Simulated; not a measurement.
# AgGd, a composed functional: a self-consistent calculation at fixed positions

Program: an electronic-structure code (development build), plane waves with its own PAW datasets. The cell matches entry 1509360 of the Crystallography Open Database, at 0.967 times its volume per atom.

## Input

Lengths are in Å, energies in eV and positions fractional. Keys for the starting density, mixing and convergence are left out.

```yaml
crystal:
  lattice:
    - [3.59889395, 0.0, 0.0]
    - [0.0, 3.59889395, 0.0]
    - [0.0, 0.0, 3.59889395]
  atoms:
    - { symbol: Ag, position: [0.0, 0.0, 0.0] }
    - { symbol: Gd, position: [0.5, 0.5, 0.5] }
kpoints:
  mp_grid: { grid: [5, 5, 5], shift: [0.0, 0.0, 0.0] }
magnetization:
  spin_polarized: false
scf:
  occupations: { method: gaussian, width: 0.0102 }
  lower_state_search: "off"
hamiltonian:
  pseudopotentials: { kind: paw }
  xc:
    exchange: { pbe: { weight: 1.0, kappa: 1.061, mu: 0.1623 } }
    correlation: pbe
basis:
  ecutwfc: 420
```

## Result

- Free energy: -16807.1186 eV per cell, -8403.5593 eV per atom (its zero depends on the PAW datasets)
- Energy extrapolated to zero smearing: -16807.1161 eV per cell
- Valence electrons: 37
- k-points at the start of the run: 10
- Spin: not polarised

Electrons near each atom are the smooth valence density's integral over a sphere (radii in Å: Ag 1.40, Gd 1.40). The spheres may overlap, only waves up to 11 Å⁻¹ are summed, and the values aren't ionic charges.

| Atom | Electrons |
|---|---|
| Ag 1 | 18.13 |
| Gd 2 | 15.87 |

Long-wave Fourier components of the smooth valence density, as its integral over the cell times exp(-iG·r), in electrons:

| h k l | d, Å | Re | Im |
|---|---|---|---|
| 0 0 1 | 3.599 | 2.13 | 0.00 |
| 0 1 0 | 3.599 | 2.13 | 0.00 |
| 1 0 0 | 3.599 | 2.13 | 0.00 |
| 0 1 1 | 2.545 | 20.0 | 0.00 |
| 0 1 -1 | 2.545 | 20.0 | 0.00 |
| 1 0 1 | 2.545 | 20.0 | 0.00 |
| 1 0 -1 | 2.545 | 20.0 | 0.00 |
| 1 1 0 | 2.545 | 20.0 | 0.00 |
| 1 -1 0 | 2.545 | 20.0 | 0.00 |
| 1 1 1 | 2.078 | 1.60 | 0.00 |
| 1 1 -1 | 2.078 | 1.60 | 0.00 |
| 1 -1 1 | 2.078 | 1.60 | 0.00 |
| 1 -1 -1 | 2.078 | 1.60 | 0.00 |
| 0 0 2 | 1.799 | 12.6 | 0.00 |

A later search on this cell and these settings reached a state 2.0 meV per atom lower, so the state above isn't the ground state.
